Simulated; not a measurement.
# O6HfNa2H6Br, revPBE: a self-consistent calculation at fixed positions

Program: an electronic-structure code (development build), plane waves with its own PAW datasets. The cell is a crystal's, with a point defect. It was generated, and needn't be a real material.

## Input

Lengths are in Å, energies in eV and positions fractional. Keys for the starting density, mixing and convergence are left out.

```yaml
crystal:
  lattice:
    - [3.270054, 1.823016, 5.223356]
    - [-3.327986, 1.875513, 5.240861]
    - [0.016498, -3.897812, 5.305018]
  atoms:
    - { symbol: O, position: [0.589103, 0.86601, 0.286152] }
    - { symbol: O, position: [0.296062, 0.585375, 0.869302] }
    - { symbol: O, position: [0.869377, 0.295114, 0.5835] }
    - { symbol: O, position: [0.405873, 0.139208, 0.707803] }
    - { symbol: O, position: [0.719966, 0.406996, 0.130898] }
    - { symbol: O, position: [0.132079, 0.698041, 0.419579] }
    - { symbol: Hf, position: [0.500173, 0.502587, 0.49722] }
    - { symbol: Na, position: [0.825268, 0.834183, 0.842837] }
    - { symbol: Na, position: [0.162796, 0.171655, 0.1655] }
    - { symbol: H, position: [0.65265, 0.930844, 0.361227] }
    - { symbol: H, position: [0.368041, 0.635641, 0.951164] }
    - { symbol: H, position: [0.943408, 0.364058, 0.639597] }
    - { symbol: H, position: [0.356287, 0.061237, 0.63774] }
    - { symbol: H, position: [0.630257, 0.358493, 0.06102] }
    - { symbol: H, position: [0.055662, 0.626598, 0.364313] }
    - { symbol: Br, position: [0.250048, 0.907415, 0.873545] }
kpoints:
  mp_grid: { grid: [4, 4, 4], shift: [0.5, 0.0, 0.5] }
magnetization:
  spin_polarized: false
scf:
  occupations: { method: fermi_dirac }
  lower_state_search: "off"
hamiltonian:
  pseudopotentials: { kind: paw }
  xc: revpbe
basis:
  ecutwfc: 420
```

## Result

- Free energy: -25000.4942 eV per cell, -1562.5309 eV per atom (its zero depends on the PAW datasets)
- Energy extrapolated to zero smearing: -25000.4286 eV per cell
- Valence electrons: 93
- k-points at the start of the run: 32
- Spin: not polarised

Electrons near each atom are the smooth valence density's integral over a sphere (radii in Å: O 0.95, Hf 1.40, Na 1.40, H 0.66, Br 1.40). The spheres may overlap, only waves up to 11 Å⁻¹ are summed, and the values aren't ionic charges.

| Atom | Electrons |
|---|---|
| O 1 | 5.71 |
| O 2 | 5.79 |
| O 3 | 5.72 |
| O 4 | 5.91 |
| O 5 | 5.67 |
| O 6 | 5.71 |
| Hf 7 | 23.60 |
| Na 8 | 8.16 |
| Na 9 | 8.19 |
| H 10 | 0.82 |
| H 11 | 0.98 |
| H 12 | 0.87 |
| H 13 | 1.09 |
| H 14 | 0.77 |
| H 15 | 0.83 |
| Br 16 | 7.25 |

Long-wave Fourier components of the smooth valence density, as its integral over the cell times exp(-iG·r), in electrons:

| h k l | d, Å | Re | Im |
|---|---|---|---|
| 0 0 1 | 5.442 | -15.5 | 3.05 |
| 0 1 0 | 5.398 | -16.2 | 2.68 |
| 1 0 0 | 5.316 | -19.3 | -4.84 |
| 1 1 1 | 5.255 | -29.1 | -0.85 |
| 1 0 1 | 4.669 | 20.4 | -2.89 |
| 0 1 1 | 4.648 | 18.3 | 4.88 |
| 1 1 0 | 4.588 | 18.3 | -4.63 |
| 0 1 -1 | 3.336 | 21.5 | -0.99 |
| 1 -1 0 | 3.299 | 15.9 | -1.18 |
| 1 0 -1 | 3.290 | 14.5 | -1.33 |
| 1 1 2 | 3.289 | 10.6 | 2.86 |
| 1 2 1 | 3.241 | 10.7 | 1.58 |
| 2 1 1 | 3.212 | 7.37 | -4.25 |
| 1 0 2 | 2.841 | -6.34 | -0.77 |

This state isn't known to be the ground state.
